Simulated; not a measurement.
# Ru2F6, PBE +U: a self-consistent calculation at fixed positions

Program: an electronic-structure code (development build), plane waves with its own PAW datasets. The cell is strained, with displaced atoms. It was generated, and needn't be a real material.

## Input

Lengths are in Å, energies in eV and positions fractional. Keys for the starting density, mixing and convergence are left out.

```yaml
crystal:
  lattice:
    - [0.07331, -2.770132, 4.27894]
    - [2.270966, -1.771511, -4.3537]
    - [2.992134, 1.61861, 4.346155]
  atoms:
    - { symbol: Ru, position: [0.043031, 0.995886, 0.972198] }
    - { symbol: Ru, position: [0.493015, 0.50159, 0.50412] }
    - { symbol: F, position: [0.355152, 0.828409, 0.703496] }
    - { symbol: F, position: [0.142129, 0.292022, 0.722269] }
    - { symbol: F, position: [0.765598, 0.565699, 0.729056] }
    - { symbol: F, position: [0.591571, 0.098192, 0.214324] }
    - { symbol: F, position: [0.916773, 0.737794, 0.277267] }
    - { symbol: F, position: [0.223438, 0.383843, 0.22681] }
kpoints:
  mp_grid: { grid: [4, 4, 4], shift: [0.0, 0.0, 0.5] }
magnetization:
  spin_polarized: false
scf:
  occupations: { method: methfessel_paxton, width: 0.1232 }
  lower_state_search: "off"
hamiltonian:
  pseudopotentials: { kind: paw }
  xc: pbe
  hubbard:
    projectors: all-electron-ortho-atomic
    sites: [{ species: Ru, l: d, u_eff: 2.19 }]
basis:
  ecutwfc: 420
```

## Result

- Free energy: -16596.9560 eV per cell, -2074.6195 eV per atom (its zero depends on the PAW datasets)
- Energy extrapolated to zero smearing: -16596.9586 eV per cell
- Valence electrons: 74
- k-points at the start of the run: 32
- Spin: not polarised

Electrons near each atom are the smooth valence density's integral over a sphere (radii in Å: Ru 1.40, F 0.96). The spheres may overlap, only waves up to 11 Å⁻¹ are summed, and the values aren't ionic charges.

| Atom | Electrons |
|---|---|
| Ru 1 | 15.48 |
| Ru 2 | 16.14 |
| F 3 | 6.96 |
| F 4 | 6.82 |
| F 5 | 6.67 |
| F 6 | 6.70 |
| F 7 | 6.68 |
| F 8 | 6.74 |

Eigenvalues of the Hubbard occupation matrices (for one spin):

- Ru 1 4d: 0.25 0.29 0.71 0.97 0.98
- Ru 2 4d: 0.28 0.33 0.61 0.95 0.96

Long-wave Fourier components of the smooth valence density, as its integral over the cell times exp(-iG·r), in electrons:

| h k l | d, Å | Re | Im |
|---|---|---|---|
| 0 0 1 | 4.445 | -2.60 | 2.22 |
| 1 -1 1 | 4.323 | -1.21 | -0.67 |
| 0 1 0 | 4.204 | -4.41 | 0.85 |
| 1 0 0 | 4.137 | 1.50 | -6.72 |
| 0 1 -1 | 3.794 | 26.1 | -0.45 |
| 1 0 1 | 3.704 | 23.9 | -0.55 |
| 1 -1 0 | 3.609 | 20.6 | -3.10 |
| 1 -1 2 | 2.758 | 20.6 | 4.54 |
| 0 1 1 | 2.627 | 14.5 | -4.85 |
| 1 0 -1 | 2.624 | 11.7 | -2.08 |
| 1 -2 1 | 2.605 | 1.47 | 0.14 |
| 1 1 0 | 2.555 | 2.74 | -0.77 |
| 2 -1 1 | 2.545 | 2.52 | -3.60 |
| 0 1 -2 | 2.334 | 5.67 | -2.21 |

This state isn't known to be the ground state.
